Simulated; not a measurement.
# ZrSe, PBE: a self-consistent calculation at fixed positions

Program: an electronic-structure code (development build), plane waves with its own PAW datasets. The cell is disordered. It was generated, and needn't be a real material.

## Input

Lengths are in Å, energies in eV and positions fractional. Keys for the starting density, mixing and convergence are left out.

```yaml
crystal:
  lattice:
    - [3.350473, -0.024858, 0.15276]
    - [0.168315, 4.008224, 0.350201]
    - [-0.488746, -0.274113, 3.284343]
  atoms:
    - { symbol: Zr, position: [0.16473, 0.69651, 0.156441] }
    - { symbol: Se, position: [0.700144, 0.196049, 0.509107] }
kpoints:
  mp_grid: { grid: [5, 5, 5], shift: [0.5, 0.5, 0.5] }
magnetization:
  spin_polarized: false
scf:
  occupations: { method: fermi_dirac }
  lower_state_search: "off"
hamiltonian:
  pseudopotentials: { kind: paw }
  xc: pbe
basis:
  ecutwfc: 420
```

## Result

- Free energy: -9654.4341 eV per cell, -4827.2171 eV per atom (its zero depends on the PAW datasets)
- Energy extrapolated to zero smearing: -9654.4038 eV per cell
- Valence electrons: 28
- k-points at the start of the run: 63
- Spin: not polarised

Electrons near each atom are the smooth valence density's integral over a sphere (radii in Å: Zr 1.40, Se 1.40). The spheres may overlap, only waves up to 11 Å⁻¹ are summed, and the values aren't ionic charges.

| Atom | Electrons |
|---|---|
| Zr 1 | 9.90 |
| Se 2 | 15.07 |

Long-wave Fourier components of the smooth valence density, as its integral over the cell times exp(-iG·r), in electrons:

| h k l | d, Å | Re | Im |
|---|---|---|---|
| 0 1 0 | 4.024 | 1.66 | -4.63 |
| 1 0 0 | 3.334 | -0.24 | 5.41 |
| 0 0 1 | 3.315 | -7.96 | -4.82 |
| 1 1 0 | 2.617 | 11.1 | 9.78 |
| 0 1 1 | 2.561 | 0.21 | 13.2 |
| 0 1 -1 | 2.557 | -8.38 | 10.1 |
| 1 -1 0 | 2.521 | -14.2 | -0.67 |
| 1 0 -1 | 2.479 | 7.89 | -8.98 |
| 1 0 1 | 2.240 | 0.52 | -11.8 |
| 1 1 -1 | 2.137 | -7.27 | -1.99 |
| 1 -1 -1 | 2.086 | 6.78 | -2.85 |
| 0 2 0 | 2.012 | -8.70 | -6.98 |
| 1 1 1 | 1.980 | -3.28 | -4.63 |
| 1 -1 1 | 1.935 | 5.36 | 1.42 |

This state isn't known to be the ground state.
